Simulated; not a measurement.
# Ni2AlGd2, PBE: a self-consistent calculation at fixed positions

Program: an electronic-structure code (development build), plane waves with its own PAW datasets. The cell is a known structure type with other elements put in, then strained and with its atoms displaced. It was generated, and needn't be a real material.

## Input

Lengths are in Å, energies in eV and positions fractional. Keys for the starting density, mixing and convergence are left out.

```yaml
crystal:
  lattice:
    - [-1.941681, 2.76583, 4.421139]
    - [4.040392, 0.020784, 0.062053]
    - [1.969571, 2.773193, -4.412486]
  atoms:
    - { symbol: Ni, position: [0.718387, 0.523694, 0.713327], spin: 2.0 }
    - { symbol: Ni, position: [0.278063, 0.501655, 0.276423], spin: -2.0 }
    - { symbol: Al, position: [0.000394, 0.994381, 0.011744] }
    - { symbol: Gd, position: [0.299454, 0.792332, 0.700205], spin: 7.0 }
    - { symbol: Gd, position: [0.716467, 0.221148, 0.296567], spin: -7.0 }
kpoints:
  mp_grid: { grid: [4, 5, 4], shift: [0.0, 0.0, 0.0] }
magnetization:
  spin_polarized: true
scf:
  occupations: { method: tetrahedron }
hamiltonian:
  pseudopotentials: { kind: paw }
  xc: pbe
basis:
  ecutwfc: 420
```

## Result

- Free energy: -30883.8268 eV per cell, -6176.7654 eV per atom (its zero depends on the PAW datasets)
- Valence electrons: 75
- k-points at the start of the run: 42
- Spin: collinear
- Total spin moment of the cell: about -0.1 μB

Electrons near each atom are the smooth valence density's integral over a sphere (radii in Å: Ni 1.38, Al 1.40, Gd 1.40). The spheres may overlap, only waves up to 11 Å⁻¹ are summed, and the values aren't ionic charges. The spin moments are the program's own, from other spheres that don't overlap.

| Atom | Electrons | Spin moment, μB |
|---|---|---|
| Ni 1 | 17.63 | -0.01 |
| Ni 2 | 17.65 | -0.01 |
| Al 3 | 2.18 | 0.00 |
| Gd 4 | 15.74 | 6.95 |
| Gd 5 | 15.74 | -6.98 |

Long-wave Fourier components of the smooth valence density, as its integral over the cell times exp(-iG·r), in electrons:

| h k l | d, Å | Re | Im |
|---|---|---|---|
| 1 0 0 | 4.707 | -11.5 | 0.29 |
| 0 0 1 | 4.695 | -13.0 | -0.42 |
| 1 0 -1 | 4.446 | 10.1 | 0.84 |
| 0 1 0 | 3.719 | -23.2 | 2.19 |
| 1 -1 -1 | 3.637 | -20.5 | -1.85 |
| 0 1 1 | 3.279 | -17.9 | 0.52 |
| 1 -1 0 | 3.248 | -14.3 | 0.79 |
| 1 0 1 | 2.769 | -4.47 | -1.86 |
| 1 1 0 | 2.672 | 19.7 | -1.72 |
| 0 1 -1 | 2.651 | 22.9 | -1.56 |
| 2 0 -1 | 2.617 | 9.08 | -1.41 |
| 1 0 -2 | 2.610 | 8.80 | -0.67 |
| 1 -1 -2 | 2.607 | 18.3 | -0.28 |
| 2 -1 -1 | 2.595 | 21.2 | -0.57 |

This state isn't known to be the ground state.
